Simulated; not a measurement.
# Nb2Sb2S2, PBE: a self-consistent calculation at fixed positions

Program: an electronic-structure code (development build), plane waves with its own PAW datasets. The cell is a known structure type with other elements put in, at an estimated volume. It was generated, and needn't be a real material.

## Input

Lengths are in Å, energies in eV and positions fractional. Keys for the starting density, mixing and convergence are left out.

```yaml
crystal:
  lattice:
    - [0.0, 0.0, 4.991087]
    - [3.63161, 0.0, 0.0]
    - [1.815805, 6.27451, -2.495544]
  atoms:
    - { symbol: Nb, position: [0.6232, 0.8768, 0.2464], spin: 1, spin_axis: [0.27038, 0.58893, 0.76161] }
    - { symbol: Nb, position: [0.3768, 0.1232, 0.7536], spin: 1, spin_axis: [0.8283, -0.53649, -0.16153] }
    - { symbol: Sb, position: [0.235, 0.5, 0.0] }
    - { symbol: Sb, position: [0.765, 0.5, 0.0] }
    - { symbol: S, position: [0.212, 0.788, 0.424] }
    - { symbol: S, position: [0.788, 0.212, 0.576] }
kpoints:
  mp_grid: { grid: [4, 5, 3], shift: [0.0, 0.0, 0.0] }
magnetization:
  noncollinear: true
  spin_orbit: false
scf:
  occupations: { method: methfessel_paxton, width: 0.0114 }
hamiltonian:
  pseudopotentials: { kind: paw }
  xc: pbe
total_charge: 2
basis:
  ecutwfc: 420
```

## Result

- Free energy: -23905.4794 eV per cell, -3984.2466 eV per atom (its zero depends on the PAW datasets)
- Energy extrapolated to zero smearing: -23905.4794 eV per cell
- Valence electrons: 66
- k-points at the start of the run: 31
- Spin: spinor wavefunctions, with every site's spin moment under 0.01 μB

Electrons near each atom are the smooth valence density's integral over a sphere (radii in Å: Nb 1.40, Sb 1.40, S 1.32). The spheres may overlap, only waves up to 11 Å⁻¹ are summed, and the values aren't ionic charges.

| Atom | Electrons |
|---|---|
| Nb 1 | 11.11 |
| Nb 2 | 11.11 |
| Sb 3 | 13.55 |
| Sb 4 | 13.55 |
| S 5 | 5.05 |
| S 6 | 5.05 |

Long-wave Fourier components of the smooth valence density, as its integral over the cell times exp(-iG·r), in electrons:

| h k l | d, Å | Re | Im |
|---|---|---|---|
| 0 0 1 | 6.274 | 17.6 | 0.00 |
| 1 0 0 | 4.638 | -9.53 | 0.00 |
| 1 0 -1 | 4.638 | -9.53 | 0.00 |
| 0 1 0 | 3.489 | -7.24 | 0.00 |
| 0 1 1 | 3.489 | -7.24 | 0.00 |
| 1 0 -2 | 3.206 | 7.62 | 0.00 |
| 1 0 1 | 3.206 | 7.62 | 0.00 |
| 0 0 2 | 3.137 | 7.59 | 0.00 |
| 1 -1 -1 | 2.937 | -9.78 | 0.00 |
| 1 1 0 | 2.937 | -9.78 | 0.00 |
| 0 1 2 | 2.742 | -27.3 | 0.00 |
| 0 1 -1 | 2.742 | -27.3 | 0.00 |
| 1 1 1 | 2.660 | -5.38 | 0.00 |
| 1 1 -1 | 2.660 | -5.38 | 0.00 |

This state isn't known to be the ground state.
